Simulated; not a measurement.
# Ru3B2, PBEsol: a self-consistent calculation at fixed positions

Program: an electronic-structure code (development build), plane waves with its own PAW datasets. The cell is a crystal's, with a point defect. It was generated, and needn't be a real material.

## Input

Lengths are in Å, energies in eV and positions fractional. Keys for the starting density, mixing and convergence are left out.

```yaml
crystal:
  lattice:
    - [2.790147, 4.85139, -0.038836]
    - [-2.818917, 4.868001, -0.026585]
    - [-0.006757, -0.020832, 3.100388]
  atoms:
    - { symbol: Ru, position: [0.504307, 0.490151, 0.464565] }
    - { symbol: Ru, position: [0.502086, 0.997863, 0.484536] }
    - { symbol: Ru, position: [0.014564, 0.473707, 0.497244] }
    - { symbol: B, position: [0.342821, 0.306238, 0.990303] }
    - { symbol: B, position: [0.675592, 0.671959, 0.025774] }
kpoints:
  mp_grid: { grid: [4, 4, 6], shift: [0.5, 0.0, 0.5] }
magnetization:
  spin_polarized: false
scf:
  occupations: { method: fermi_dirac }
  lower_state_search: "off"
hamiltonian:
  pseudopotentials: { kind: paw }
  xc: pbesol
basis:
  ecutwfc: 420
```

## Result

- Free energy: -17750.6385 eV per cell, -3550.1277 eV per atom (its zero depends on the PAW datasets)
- Energy extrapolated to zero smearing: -17750.4779 eV per cell
- Valence electrons: 54
- k-points at the start of the run: 48
- Spin: not polarised

Electrons near each atom are the smooth valence density's integral over a sphere (radii in Å: Ru 1.40, B 1.15). The spheres may overlap, only waves up to 11 Å⁻¹ are summed, and the values aren't ionic charges.

| Atom | Electrons |
|---|---|
| Ru 1 | 15.06 |
| Ru 2 | 15.25 |
| Ru 3 | 15.14 |
| B 4 | 3.01 |
| B 5 | 2.89 |

Long-wave Fourier components of the smooth valence density, as its integral over the cell times exp(-iG·r), in electrons:

| h k l | d, Å | Re | Im |
|---|---|---|---|
| 0 1 0 | 4.870 | -14.5 | -2.89 |
| 1 1 0 | 4.859 | -15.4 | -0.51 |
| 1 0 0 | 4.845 | -15.1 | -0.55 |
| 0 0 1 | 3.100 | -26.4 | -3.51 |
| 1 2 0 | 2.812 | -6.90 | 1.33 |
| 1 -1 0 | 2.804 | -6.36 | 1.39 |
| 2 1 0 | 2.798 | -6.59 | -0.10 |
| 1 1 -1 | 2.630 | 7.52 | 1.15 |
| 1 0 -1 | 2.624 | 6.87 | -2.11 |
| 0 1 -1 | 2.619 | 7.16 | 0.45 |
| 0 1 1 | 2.612 | 7.34 | 2.95 |
| 1 0 1 | 2.599 | 7.37 | 3.04 |
| 1 1 1 | 2.598 | 7.12 | -0.46 |
| 0 2 0 | 2.435 | 21.4 | 3.47 |

This state isn't known to be the ground state.
